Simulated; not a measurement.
# Mg4O4H4F4, PBE: a self-consistent calculation at fixed positions

Program: an electronic-structure code (development build), plane waves with its own PAW datasets. The cell is strained, with displaced atoms. It was generated, and needn't be a real material.

## Input

Lengths are in Å, energies in eV and positions fractional. Keys for the starting density, mixing and convergence are left out.

```yaml
crystal:
  lattice:
    - [10.374735, 0.181434, -0.133437]
    - [0.055027, 2.995461, -0.034759]
    - [-0.061595, -0.052902, 4.57552]
  atoms:
    - { symbol: Mg, position: [0.119174, 0.782332, 0.518454] }
    - { symbol: Mg, position: [0.366327, 0.262272, 0.009306] }
    - { symbol: Mg, position: [0.646262, 0.730931, 0.976007] }
    - { symbol: Mg, position: [0.870586, 0.225223, 0.50169] }
    - { symbol: O, position: [0.446975, 0.706854, 0.790871] }
    - { symbol: O, position: [0.055651, 0.24541, 0.245192] }
    - { symbol: O, position: [0.944807, 0.738835, 0.712994] }
    - { symbol: O, position: [0.537431, 0.269555, 0.185245] }
    - { symbol: H, position: [0.92225, 0.711028, 0.908058] }
    - { symbol: H, position: [0.571548, 0.260412, 0.445098] }
    - { symbol: H, position: [0.417161, 0.736782, 0.609026] }
    - { symbol: H, position: [0.073945, 0.258436, 0.074175] }
    - { symbol: F, position: [0.194882, 0.241909, 0.737821] }
    - { symbol: F, position: [0.307554, 0.718216, 0.247622] }
    - { symbol: F, position: [0.714233, 0.269168, 0.760033] }
    - { symbol: F, position: [0.796041, 0.727784, 0.261336] }
kpoints:
  mp_grid: { grid: [2, 6, 4], shift: [0.0, 0.0, 0.5] }
magnetization:
  spin_polarized: false
scf:
  occupations: { method: fermi_dirac }
  lower_state_search: "off"
hamiltonian:
  pseudopotentials: { kind: paw }
  xc: pbe
basis:
  ecutwfc: 420
```

## Result

- Free energy: -13275.7666 eV per cell, -829.7354 eV per atom (its zero depends on the PAW datasets)
- Energy extrapolated to zero smearing: -13275.7666 eV per cell
- Valence electrons: 96
- k-points at the start of the run: 24
- Spin: not polarised

Electrons near each atom are the smooth valence density's integral over a sphere (radii in Å: Mg 1.40, O 0.95, H 0.66, F 0.96). The spheres may overlap, only waves up to 11 Å⁻¹ are summed, and the values aren't ionic charges.

| Atom | Electrons |
|---|---|
| Mg 1 | 9.87 |
| Mg 2 | 10.27 |
| Mg 3 | 9.91 |
| Mg 4 | 10.02 |
| O 5 | 6.02 |
| O 6 | 6.07 |
| O 7 | 6.01 |
| O 8 | 5.73 |
| H 9 | 1.14 |
| H 10 | 0.61 |
| H 11 | 1.31 |
| H 12 | 1.57 |
| F 13 | 6.78 |
| F 14 | 6.78 |
| F 15 | 6.80 |
| F 16 | 6.78 |

Long-wave Fourier components of the smooth valence density, as its integral over the cell times exp(-iG·r), in electrons:

| h k l | d, Å | Re | Im |
|---|---|---|---|
| 1 0 0 | 10.367 | 1.41 | 0.63 |
| 2 0 0 | 5.184 | -4.44 | 2.15 |
| 0 0 1 | 4.574 | 1.98 | 2.05 |
| 1 0 -1 | 4.225 | -22.7 | -1.31 |
| 1 0 1 | 4.145 | -25.8 | 0.90 |
| 2 0 -1 | 3.474 | -3.94 | 0.20 |
| 3 0 0 | 3.456 | 0.52 | -6.27 |
| 2 0 1 | 3.386 | 2.70 | -1.66 |
| 0 1 0 | 2.994 | -3.34 | -0.31 |
| 1 1 0 | 2.904 | 2.85 | -1.11 |
| 1 -1 0 | 2.849 | 6.09 | -0.83 |
| 3 0 -1 | 2.792 | 21.1 | -0.49 |
| 3 0 1 | 2.724 | 19.3 | -2.78 |
| 2 1 0 | 2.633 | 3.96 | -2.05 |

This state isn't known to be the ground state.
